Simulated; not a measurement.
# TlAs, HSE06: a self-consistent calculation at fixed positions

Program: an electronic-structure code (development build), plane waves with its own PAW datasets. The cell is a known structure type with other elements put in, then strained and with its atoms displaced. It was generated, and needn't be a real material.

## Input

Lengths are in Å, energies in eV and positions fractional. Keys for the starting density, mixing and convergence are left out.

```yaml
crystal:
  lattice:
    - [-0.059591, 2.996918, 2.950191]
    - [2.967467, -0.029465, 2.920065]
    - [2.826685, 2.82601, 0.111317]
  atoms:
    - { symbol: Tl, position: [0.984804, 0.013754, 0.976073] }
    - { symbol: As, position: [0.216688, 0.251055, 0.217173] }
kpoints:
  mp_grid: { grid: [3, 3, 4], shift: [0, 0, 0] }
magnetization:
  spin_polarized: false
scf:
  occupations: { method: fermi_dirac }
hamiltonian:
  pseudopotentials: { kind: paw }
  xc: hse06
basis:
  ecutwfc: 420
```

## Result

The hybrid ran on the mesh above. Its free energy and density were then corrected to a 5×5×6 mesh, by adding the change that a PBE run showed between the two meshes.

- Free energy: -16303.9937 eV per cell, -8151.9968 eV per atom (its zero depends on the PAW datasets)
- Valence electrons: 28
- k-points at the start of the run: 19
- Spin: not polarised

Electrons near each atom are the smooth valence density's integral over a sphere (radii in Å: Tl 1.40, As 1.40). The spheres may overlap, only waves up to 11 Å⁻¹ are summed, and the values aren't ionic charges.

| Atom | Electrons |
|---|---|
| Tl 1 | 11.63 |
| As 2 | 14.42 |

Long-wave Fourier components of the smooth valence density, as its integral over the cell times exp(-iG·r), in electrons:

| h k l | d, Å | Re | Im |
|---|---|---|---|
| 1 0 0 | 3.458 | 10.2 | -10.0 |
| 0 1 0 | 3.410 | 7.73 | -11.6 |
| 1 1 1 | 3.368 | 3.33 | 11.2 |
| 0 0 1 | 3.198 | 9.45 | -9.18 |
| 0 1 1 | 2.921 | -3.01 | -1.53 |
| 1 0 1 | 2.918 | -2.56 | -2.36 |
| 1 1 0 | 2.876 | -3.00 | -1.92 |
| 1 -1 0 | 2.140 | 11.7 | 2.41 |
| 2 1 1 | 2.102 | 10.2 | 5.37 |
| 1 2 1 | 2.081 | 10.9 | 3.17 |
| 1 0 -1 | 2.019 | 11.1 | -0.21 |
| 0 1 -1 | 1.999 | 10.7 | -2.41 |
| 1 1 2 | 1.996 | 9.41 | 5.25 |
| 2 0 1 | 1.813 | -0.83 | 6.19 |

This state isn't known to be the ground state.
